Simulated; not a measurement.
# Se4Na2Fe2, a composed functional: a self-consistent calculation at fixed positions

Program: an electronic-structure code (development build), plane waves with its own PAW datasets. The cell is a known structure type with other elements put in, then strained and with its atoms displaced. It was generated, and needn't be a real material.

## Input

Lengths are in Å, energies in eV and positions fractional. Keys for the starting density, mixing and convergence are left out.

```yaml
crystal:
  lattice:
    - [-0.099955, -0.074517, 5.758932]
    - [6.61213, -0.071999, -0.115689]
    - [3.293662, 5.707652, -3.012034]
  atoms:
    - { symbol: Se, position: [0.85725, 0.111679, 0.204089] }
    - { symbol: Se, position: [0.65908, 0.887778, 0.792748] }
    - { symbol: Se, position: [0.137351, 0.319325, 0.761662] }
    - { symbol: Se, position: [0.362402, 0.690177, 0.223541] }
    - { symbol: Na, position: [0.261665, 0.742441, 0.539061] }
    - { symbol: Na, position: [0.764, 0.254279, 0.473369] }
    - { symbol: Fe, position: [0.999013, 0.993234, 0.9978] }
    - { symbol: Fe, position: [0.505696, 0.0044, 0.00689] }
kpoints:
  mp_grid: { grid: [4, 3, 3], shift: [0.0, 0.5, 0.5] }
magnetization:
  spin_polarized: false
scf:
  occupations: { method: gaussian, width: 0.0129 }
  lower_state_search: "off"
hamiltonian:
  pseudopotentials: { kind: paw }
  xc: { exchange: pbe, correlation: pbe }
basis:
  ecutwfc: 420
```

## Result

- Free energy: -33812.3941 eV per cell, -4226.5493 eV per atom (its zero depends on the PAW datasets)
- Energy extrapolated to zero smearing: -33812.3935 eV per cell
- Valence electrons: 114
- k-points at the start of the run: 19
- Spin: not polarised

Electrons near each atom are the smooth valence density's integral over a sphere (radii in Å: Se 1.40, Na 1.40, Fe 1.40). The spheres may overlap, only waves up to 11 Å⁻¹ are summed, and the values aren't ionic charges.

| Atom | Electrons |
|---|---|
| Se 1 | 15.13 |
| Se 2 | 15.12 |
| Se 3 | 15.08 |
| Se 4 | 15.06 |
| Na 5 | 8.36 |
| Na 6 | 8.42 |
| Fe 7 | 15.87 |
| Fe 8 | 15.77 |

Long-wave Fourier components of the smooth valence density, as its integral over the cell times exp(-iG·r), in electrons:

| h k l | d, Å | Re | Im |
|---|---|---|---|
| 0 1 0 | 5.774 | 38.6 | 0.56 |
| 0 0 1 | 5.704 | 24.3 | 0.47 |
| 0 1 1 | 5.663 | 38.8 | 0.12 |
| 1 0 -1 | 5.194 | -2.89 | 1.23 |
| 1 0 0 | 5.084 | 1.36 | 1.96 |
| 1 -1 -1 | 4.418 | 15.0 | -5.53 |
| 1 1 0 | 4.266 | 14.9 | -0.98 |
| 1 -1 -2 | 3.502 | -16.0 | -45.9 |
| 1 -1 0 | 3.483 | -13.4 | 45.9 |
| 1 1 -1 | 3.474 | -10.5 | 46.4 |
| 1 1 1 | 3.361 | -13.9 | -39.5 |
| 0 1 -1 | 3.328 | 24.2 | 2.32 |
| 0 2 1 | 3.304 | -1.77 | -0.27 |
| 0 1 2 | 3.264 | 19.5 | -0.48 |

This state isn't known to be the ground state.
